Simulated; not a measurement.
# Fe4Y2, PBE: a self-consistent calculation at fixed positions

Program: an electronic-structure code (development build), plane waves with its own PAW datasets. The cell is a known structure type with other elements put in, then strained and with its atoms displaced. It was generated, and needn't be a real material.

## Input

Lengths are in Å, energies in eV and positions fractional. Keys for the starting density, mixing and convergence are left out.

```yaml
crystal:
  lattice:
    - [-0.005995, 3.590928, 3.591925]
    - [3.586561, 0.001081, 3.58485]
    - [3.583588, 3.580879, 0.004054]
  atoms:
    - { symbol: Fe, position: [0.631937, 0.624501, 0.60486], spin: 4, spin_axis: [-0.34144, -0.84397, 0.41368] }
    - { symbol: Fe, position: [0.119252, 0.622414, 0.633384], spin: 4, spin_axis: [-0.54659, -0.40867, 0.73091] }
    - { symbol: Fe, position: [0.626915, 0.634675, 0.121342], spin: 4, spin_axis: [0.2955, 0.00305, 0.95534] }
    - { symbol: Fe, position: [0.624634, 0.130339, 0.615423], spin: 4, spin_axis: [-0.24765, -0.73239, 0.63425] }
    - { symbol: "Y", position: [0.992669, 0.995301, 0.005308] }
    - { symbol: "Y", position: [0.253002, 0.247368, 0.243186] }
kpoints:
  mp_grid: { grid: [4, 4, 4], shift: [0.5, 0.5, 0.5] }
magnetization:
  noncollinear: true
  spin_orbit: false
scf:
  occupations: { method: methfessel_paxton, width: 0.0854 }
hamiltonian:
  pseudopotentials: { kind: paw }
  xc: pbe
basis:
  ecutwfc: 420
```

## Result

- Free energy: -25619.5839 eV per cell, -4269.9306 eV per atom (its zero depends on the PAW datasets)
- Energy extrapolated to zero smearing: -25619.5849 eV per cell
- Valence electrons: 86
- k-points at the start of the run: 64
- Spin: spinor wavefunctions
- Total spin moment of the cell: about (-1.3, -3.1, 4.5) μB

Electrons near each atom are the smooth valence density's integral over a sphere (radii in Å: Fe 1.40, Y 1.40). The spheres may overlap, only waves up to 11 Å⁻¹ are summed, and the values aren't ionic charges. The spin moments are the program's own, under a smooth weight round each atom that overlaps its neighbours', so an atom can show some of a neighbour's spin and they needn't add up to the total.

| Atom | Electrons | Spin moment (x, y, z), μB |
|---|---|---|
| Fe 1 | 15.87 | -0.33, -0.82, 1.17 |
| Fe 2 | 15.84 | -0.39, -0.95, 1.36 |
| Fe 3 | 15.87 | -0.38, -0.93, 1.33 |
| Fe 4 | 15.85 | -0.39, -0.95, 1.36 |
| Y 5 | 9.15 | 0.05, 0.13, -0.19 |
| Y 6 | 9.15 | 0.05, 0.13, -0.19 |

Long-wave Fourier components of the smooth valence density, as its integral over the cell times exp(-iG·r), in electrons:

| h k l | d, Å | Re | Im |
|---|---|---|---|
| 1 0 0 | 4.150 | -10.9 | 12.8 |
| 1 1 1 | 4.141 | -12.9 | -10.3 |
| 0 1 0 | 4.139 | -11.4 | 11.9 |
| 0 0 1 | 4.135 | -12.2 | 10.2 |
| 0 1 1 | 3.588 | 1.33 | -0.29 |
| 1 1 0 | 3.586 | -1.72 | 0.52 |
| 1 0 1 | 3.585 | 1.91 | 0.00 |
| 2 1 1 | 2.539 | 8.42 | -0.67 |
| 1 -1 0 | 2.539 | 8.46 | -0.64 |
| 1 0 -1 | 2.538 | 8.32 | -2.81 |
| 1 2 1 | 2.535 | 8.38 | -1.30 |
| 1 1 2 | 2.533 | 8.58 | -1.14 |
| 0 1 -1 | 2.532 | 8.41 | 1.41 |
| 1 -1 -1 | 2.166 | 14.8 | 17.8 |

This state isn't known to be the ground state.
